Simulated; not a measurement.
# Rh2Se6, PBE: a self-consistent calculation at fixed positions

Program: an electronic-structure code (development build), plane waves with its own PAW datasets. The cell is a known structure type with other elements put in, at an estimated volume. It was generated, and needn't be a real material.

## Input

Lengths are in Å, energies in eV and positions fractional. Keys for the starting density, mixing and convergence are left out.

```yaml
crystal:
  lattice:
    - [0.0, -3.433516, 5.060081]
    - [2.782336, -2.011855, -5.060081]
    - [3.93745, 2.011855, 5.060081]
  atoms:
    - { symbol: Rh, position: [0.0, 0.0, 0.0] }
    - { symbol: Rh, position: [0.5, 0.5, 0.5] }
    - { symbol: Se, position: [0.417, 0.917, 0.75] }
    - { symbol: Se, position: [0.083, 0.25, 0.75] }
    - { symbol: Se, position: [0.75, 0.583, 0.75] }
    - { symbol: Se, position: [0.583, 0.083, 0.25] }
    - { symbol: Se, position: [0.917, 0.75, 0.25] }
    - { symbol: Se, position: [0.25, 0.417, 0.25] }
kpoints:
  mp_grid: { grid: [4, 4, 3], shift: [0.0, 0.0, 0.5] }
magnetization:
  spin_polarized: false
scf:
  occupations: { method: fermi_dirac, width: 0.0126 }
  lower_state_search: "off"
hamiltonian:
  pseudopotentials: { kind: paw }
  xc: pbe
basis:
  ecutwfc: 420
```

## Result

- Free energy: -45620.4440 eV per cell, -5702.5555 eV per atom (its zero depends on the PAW datasets)
- Energy extrapolated to zero smearing: -45620.4426 eV per cell
- Valence electrons: 130
- k-points at the start of the run: 17
- Spin: not polarised

Electrons near each atom are the smooth valence density's integral over a sphere (radii in Å: Rh 1.40, Se 1.40). The spheres may overlap, only waves up to 11 Å⁻¹ are summed, and the values aren't ionic charges.

| Atom | Electrons |
|---|---|
| Rh 1 | 16.37 |
| Rh 2 | 16.37 |
| Se 3 | 14.81 |
| Se 4 | 14.82 |
| Se 5 | 14.82 |
| Se 6 | 14.81 |
| Se 7 | 14.82 |
| Se 8 | 14.82 |

Long-wave Fourier components of the smooth valence density, as its integral over the cell times exp(-iG·r), in electrons:

| h k l | d, Å | Re | Im |
|---|---|---|---|
| 0 1 -1 | 4.506 | 27.0 | 0.00 |
| 1 -1 0 | 4.506 | 27.0 | 0.00 |
| 1 0 1 | 4.506 | 27.0 | 0.00 |
| 0 1 1 | 3.333 | 23.2 | 0.00 |
| 1 0 -1 | 3.333 | 23.2 | 0.00 |
| 1 -1 2 | 3.333 | 23.2 | 0.00 |
| 1 -2 1 | 3.058 | -11.1 | 0.00 |
| 2 -1 1 | 3.058 | -11.1 | 0.00 |
| 1 1 0 | 3.058 | -11.1 | 0.00 |
| 0 0 2 | 2.859 | -42.4 | 0.00 |
| 1 -2 0 | 2.696 | -52.1 | 0.00 |
| 1 -2 2 | 2.696 | 52.1 | 0.00 |
| 1 1 -1 | 2.696 | -52.1 | 0.00 |
| 2 -1 0 | 2.696 | 52.1 | 0.00 |

This state isn't known to be the ground state.
